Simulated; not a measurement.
# Y2In2O6, PBE: a self-consistent calculation at fixed positions

Program: an electronic-structure code (development build), plane waves with its own PAW datasets. The cell is a known structure type with other elements put in, then strained and with its atoms displaced. It was generated, and needn't be a real material.

## Input

Lengths are in Å, energies in eV and positions fractional. Keys for the starting density, mixing and convergence are left out.

```yaml
crystal:
  lattice:
    - [2.027199, 3.439, -0.086956]
    - [-2.080846, 3.469973, -0.121084]
    - [0.097559, -0.343364, 11.134336]
  atoms:
    - { symbol: "Y", position: [0.008127, 0.977994, 0.002502] }
    - { symbol: "Y", position: [0.980249, 0.007091, 0.496808] }
    - { symbol: In, position: [0.337485, 0.332319, 0.249065] }
    - { symbol: In, position: [0.680054, 0.669373, 0.75081] }
    - { symbol: O, position: [0.996281, 0.007187, 0.245008] }
    - { symbol: O, position: [0.995557, 0.986694, 0.751904] }
    - { symbol: O, position: [0.332033, 0.332806, 0.082994] }
    - { symbol: O, position: [0.66193, 0.664946, 0.587366] }
    - { symbol: O, position: [0.329481, 0.330306, 0.423098] }
    - { symbol: O, position: [0.64964, 0.674051, 0.923355] }
kpoints:
  mp_grid: { grid: [5, 5, 2], shift: [0.5, 0.5, 0.5] }
magnetization:
  spin_polarized: false
scf:
  occupations: { method: methfessel_paxton, width: 0.011 }
  lower_state_search: "off"
hamiltonian:
  pseudopotentials: { kind: paw }
  xc: pbe
basis:
  ecutwfc: 420
```

## Result

- Free energy: -22305.2013 eV per cell, -2230.5201 eV per atom (its zero depends on the PAW datasets)
- Energy extrapolated to zero smearing: -22305.2013 eV per cell
- Valence electrons: 84
- k-points at the start of the run: 25
- Spin: not polarised

Electrons near each atom are the smooth valence density's integral over a sphere (radii in Å: Y 1.40, In 1.40, O 0.95). The spheres may overlap, only waves up to 11 Å⁻¹ are summed, and the values aren't ionic charges.

| Atom | Electrons |
|---|---|
| Y 1 | 8.64 |
| Y 2 | 8.61 |
| In 3 | 12.01 |
| In 4 | 12.10 |
| O 5 | 5.59 |
| O 6 | 5.59 |
| O 7 | 5.75 |
| O 8 | 5.76 |
| O 9 | 5.70 |
| O 10 | 5.71 |

Long-wave Fourier components of the smooth valence density, as the integral over the cell of the density times exp(-iG·r), in electrons:

| h k l | d, Å | Re | Im |
|---|---|---|---|
| 0 0 1 | 11.118 | 0.50 | -0.20 |
| 0 0 2 | 5.559 | -4.08 | -0.81 |
| 0 0 3 | 3.706 | -0.49 | -0.72 |
| 0 1 0 | 3.552 | 4.15 | 0.84 |
| 1 0 0 | 3.507 | 3.69 | 0.70 |
| 1 1 0 | 3.449 | 3.26 | 1.61 |
| 0 1 -1 | 3.429 | 23.9 | 1.63 |
| 1 0 -1 | 3.361 | 22.4 | -1.15 |
| 1 1 -1 | 3.353 | -21.2 | 0.66 |
| 0 1 1 | 3.340 | -22.9 | 1.25 |
| 1 0 1 | 3.328 | -22.6 | -0.77 |
| 1 1 1 | 3.239 | 21.3 | -0.90 |
| 0 1 -2 | 3.057 | 4.18 | -0.27 |
| 1 1 -2 | 3.014 | 4.49 | -0.13 |

This state isn't known to be the ground state.
